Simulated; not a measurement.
# OsZnBa2O6, PBE +U with spin-orbit coupling: a self-consistent calculation at fixed positions

Program: an electronic-structure code (development build), plane waves with its own PAW datasets. The cell is a known structure type with other elements put in, at an estimated volume. It was generated, and needn't be a real material.

## Input

Lengths are in Å, energies in eV and positions fractional. Keys for the starting density, mixing and convergence are left out.

```yaml
crystal:
  lattice:
    - [0.0, 4.02518343, 4.02518343]
    - [4.02518343, 0.0, 4.02518343]
    - [4.02518343, 4.02518343, 0.0]
  atoms:
    - { symbol: Os, position: [0.0, 0.0, 0.0] }
    - { symbol: Zn, position: [0.5, 0.5, 0.5] }
    - { symbol: Ba, position: [0.25, 0.25, 0.25] }
    - { symbol: Ba, position: [0.75, 0.75, 0.75] }
    - { symbol: O, position: [0.763342036, 0.236657964, 0.236657964] }
    - { symbol: O, position: [0.236657964, 0.763342036, 0.763342036] }
    - { symbol: O, position: [0.236657964, 0.763342036, 0.236657964] }
    - { symbol: O, position: [0.763342036, 0.236657964, 0.763342036] }
    - { symbol: O, position: [0.236657964, 0.236657964, 0.763342036] }
    - { symbol: O, position: [0.763342036, 0.763342036, 0.236657964] }
kpoints:
  mp_grid: { grid: [4, 4, 4], shift: [0.0, 0.0, 0.0] }
magnetization:
  noncollinear: true
  spin_orbit: true
scf:
  occupations: { method: fermi_dirac, width: 0.0218 }
hamiltonian:
  pseudopotentials: { kind: paw_fr }
  xc: pbe
  hubbard:
    projectors: all-electron-ortho-atomic
    sites: [{ species: Os, l: d, u: 2.84, j: 0.4 }]
basis:
  ecutwfc: 420
```

## Result

- Free energy: -30047.5722 eV per cell, -3004.7572 eV per atom (its zero depends on the PAW datasets)
- Energy extrapolated to zero smearing: -30047.5715 eV per cell
- Valence electrons: 84
- k-points at the start of the run: 36 (the crystal's symmetry wasn't imposed)
- Spin: spinor wavefunctions, with every site's spin moment under 0.01 μB

Electrons near each atom are the smooth valence density's integral over a sphere (radii in Å: Os 1.40, Zn 1.40, Ba 1.40, O 0.95). The spheres may overlap, only waves up to 11 Å⁻¹ are summed, and the values aren't ionic charges.

| Atom | Electrons |
|---|---|
| Os 1 | 15.99 |
| Zn 2 | 11.42 |
| Ba 3 | 7.39 |
| Ba 4 | 7.39 |
| O 5 | 5.73 |
| O 6 | 5.73 |
| O 7 | 5.73 |
| O 8 | 5.73 |
| O 9 | 5.73 |
| O 10 | 5.73 |

Eigenvalues of the Hubbard occupation matrices (spin and orbital together):

- Os 1 5d: 0.44 0.44 0.45 0.45 0.46 0.46 0.63 0.63 0.90 0.90

Long-wave Fourier components of the smooth valence density, as its integral over the cell times exp(-iG·r), in electrons:

| h k l | d, Å | Re | Im |
|---|---|---|---|
| 0 0 1 | 4.648 | 4.78 | 0.00 |
| 0 1 0 | 4.648 | 4.78 | 0.00 |
| 1 0 0 | 4.648 | 4.78 | 0.00 |
| 1 1 1 | 4.648 | 4.77 | 0.00 |
| 0 1 1 | 4.025 | 20.6 | 0.00 |
| 1 0 1 | 4.025 | 20.6 | 0.00 |
| 1 1 0 | 4.025 | 20.6 | 0.00 |
| 0 1 -1 | 2.846 | 14.3 | 0.00 |
| 1 0 -1 | 2.846 | 14.3 | 0.00 |
| 1 1 2 | 2.846 | 14.2 | 0.00 |
| 1 -1 0 | 2.846 | 14.3 | 0.00 |
| 1 2 1 | 2.846 | 14.2 | 0.00 |
| 2 1 1 | 2.846 | 14.2 | 0.00 |
| 0 1 2 | 2.427 | -1.14 | 0.00 |

A later search on this cell and these settings reached a state 29 meV per atom lower, so the state above isn't the ground state.
